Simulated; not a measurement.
# GaBaGeH, HSE06 with spin-orbit coupling: a self-consistent calculation at fixed positions

Program: an electronic-structure code (development build), plane waves with its own PAW datasets. The cell is strained, with displaced atoms. It was generated, and needn't be a real material.

## Input

Lengths are in Å, energies in eV and positions fractional. Keys for the starting density, mixing and convergence are left out.

```yaml
crystal:
  lattice:
    - [2.125603, 3.681717, -0.006756]
    - [-2.125864, 3.681868, -0.011139]
    - [0.005277, -0.01244, 5.132421]
  atoms:
    - { symbol: Ga, position: [0.674271, 0.654255, 0.550824] }
    - { symbol: Ba, position: [0.994917, 0.993899, 0.993599] }
    - { symbol: Ge, position: [0.320437, 0.333143, 0.443562] }
    - { symbol: H, position: [0.692017, 0.641083, 0.879695] }
kpoints:
  mp_grid: { grid: [3, 3, 2], shift: [0, 0, 0] }
magnetization:
  noncollinear: true
  spin_orbit: true
scf:
  occupations: { method: fermi_dirac }
hamiltonian:
  pseudopotentials: { kind: paw_fr }
  xc: hse06
basis:
  ecutwfc: 420
```

## Result

The hybrid ran on the mesh above. Its free energy and density were then corrected to a 5×5×4 mesh, by adding the change that a PBE run showed between the two meshes.

- Free energy: -14048.7965 eV per cell, -3512.1991 eV per atom (its zero depends on the PAW datasets)
- Valence electrons: 38
- k-points at the start of the run: 10
- Spin: spinor wavefunctions, with every site's spin moment under 0.01 μB

Electrons near each atom are the smooth valence density's integral over a sphere (radii in Å: Ga 1.40, Ba 1.40, Ge 1.40, H 0.66). The spheres may overlap, only waves up to 11 Å⁻¹ are summed, and the values aren't ionic charges.

| Atom | Electrons |
|---|---|
| Ga 1 | 12.26 |
| Ba 2 | 7.42 |
| Ge 3 | 13.10 |
| H 4 | 0.71 |

Long-wave Fourier components of the smooth valence density, as its integral over the cell times exp(-iG·r), in electrons:

| h k l | d, Å | Re | Im |
|---|---|---|---|
| 0 0 1 | 5.132 | -14.8 | 0.18 |
| 0 1 0 | 3.682 | -6.94 | -0.33 |
| 1 1 0 | 3.682 | -6.68 | -0.29 |
| 1 0 0 | 3.682 | -4.87 | 0.01 |
| 1 1 -1 | 2.998 | 6.65 | -0.58 |
| 0 1 -1 | 2.998 | 18.2 | 1.42 |
| 1 0 -1 | 2.993 | 17.1 | 1.05 |
| 1 0 1 | 2.991 | 4.95 | 1.27 |
| 0 1 1 | 2.986 | 6.73 | 1.21 |
| 1 1 1 | 2.985 | 18.1 | 0.36 |
| 0 0 2 | 2.566 | 15.7 | 1.59 |
| 1 2 0 | 2.126 | 16.6 | 1.64 |
| 1 -1 0 | 2.126 | 16.5 | -0.48 |
| 2 1 0 | 2.126 | 16.5 | 1.16 |

This state isn't known to be the ground state.
